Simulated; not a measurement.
# PbRb2Cl6, r2SCAN: a self-consistent calculation at fixed positions

Program: an electronic-structure code (development build), plane waves with its own PAW datasets. The cell is strained, with displaced atoms. It was generated, and needn't be a real material.

## Input

Lengths are in Å, energies in eV and positions fractional. Keys for the starting density, mixing and convergence are left out.

```yaml
crystal:
  lattice:
    - [-0.166896, 5.433031, 5.377569]
    - [4.986838, -0.151878, 5.362552]
    - [4.748125, 5.179301, 0.086834]
  atoms:
    - { symbol: Pb, position: [0.992993, 0.998394, 0.014388] }
    - { symbol: Rb, position: [0.300133, 0.215314, 0.267053] }
    - { symbol: Rb, position: [0.761024, 0.77172, 0.737076] }
    - { symbol: Cl, position: [0.782095, 0.256947, 0.220742] }
    - { symbol: Cl, position: [0.253764, 0.762568, 0.226268] }
    - { symbol: Cl, position: [0.252435, 0.760198, 0.735877] }
    - { symbol: Cl, position: [0.757254, 0.23981, 0.731075] }
    - { symbol: Cl, position: [0.231758, 0.260054, 0.758096] }
    - { symbol: Cl, position: [0.755078, 0.748111, 0.213975] }
kpoints:
  mp_grid: { grid: [3, 3, 3], shift: [0.0, 0.0, 0.5] }
magnetization:
  spin_polarized: false
scf:
  occupations: { method: fermi_dirac }
  lower_state_search: "off"
hamiltonian:
  pseudopotentials: { kind: paw }
  xc: r2scan
basis:
  ecutwfc: 500
```

## Result

- Free energy: -24991.3623 eV per cell, -2776.8180 eV per atom (its zero depends on the PAW datasets)
- Energy extrapolated to zero smearing: -24991.3620 eV per cell
- Valence electrons: 74
- k-points at the start of the run: 14
- Spin: not polarised

Electrons near each atom are the smooth valence density's integral over a sphere (radii in Å: Pb 1.40, Rb 1.40, Cl 1.28). The spheres may overlap, only waves up to 11 Å⁻¹ are summed, and the values aren't ionic charges.

| Atom | Electrons |
|---|---|
| Pb 1 | 11.93 |
| Rb 2 | 7.43 |
| Rb 3 | 7.44 |
| Cl 4 | 6.25 |
| Cl 5 | 6.19 |
| Cl 6 | 6.16 |
| Cl 7 | 6.16 |
| Cl 8 | 6.18 |
| Cl 9 | 6.17 |

Long-wave Fourier components of the smooth valence density, as the integral over the cell of the density times exp(-iG·r), in electrons:

| h k l | d, Å | Re | Im |
|---|---|---|---|
| 1 0 0 | 6.179 | 11.9 | 0.68 |
| 0 1 0 | 6.165 | 14.6 | 0.17 |
| 1 1 1 | 5.915 | 9.72 | -0.57 |
| 0 0 1 | 5.787 | 12.3 | -0.56 |
| 1 0 1 | 5.369 | 9.36 | 2.82 |
| 1 1 0 | 5.325 | 8.80 | 0.13 |
| 0 1 1 | 4.939 | 8.55 | -0.04 |
| 2 1 1 | 3.819 | 9.42 | -6.72 |
| 1 -1 0 | 3.787 | 9.65 | -0.69 |
| 0 1 -1 | 3.744 | 9.82 | 2.08 |
| 1 2 1 | 3.649 | 9.92 | -0.73 |
| 1 0 -1 | 3.595 | 10.3 | 0.39 |
| 1 1 2 | 3.500 | 9.40 | -4.10 |
| 2 0 1 | 3.298 | 11.8 | -1.33 |

This state isn't known to be the ground state.
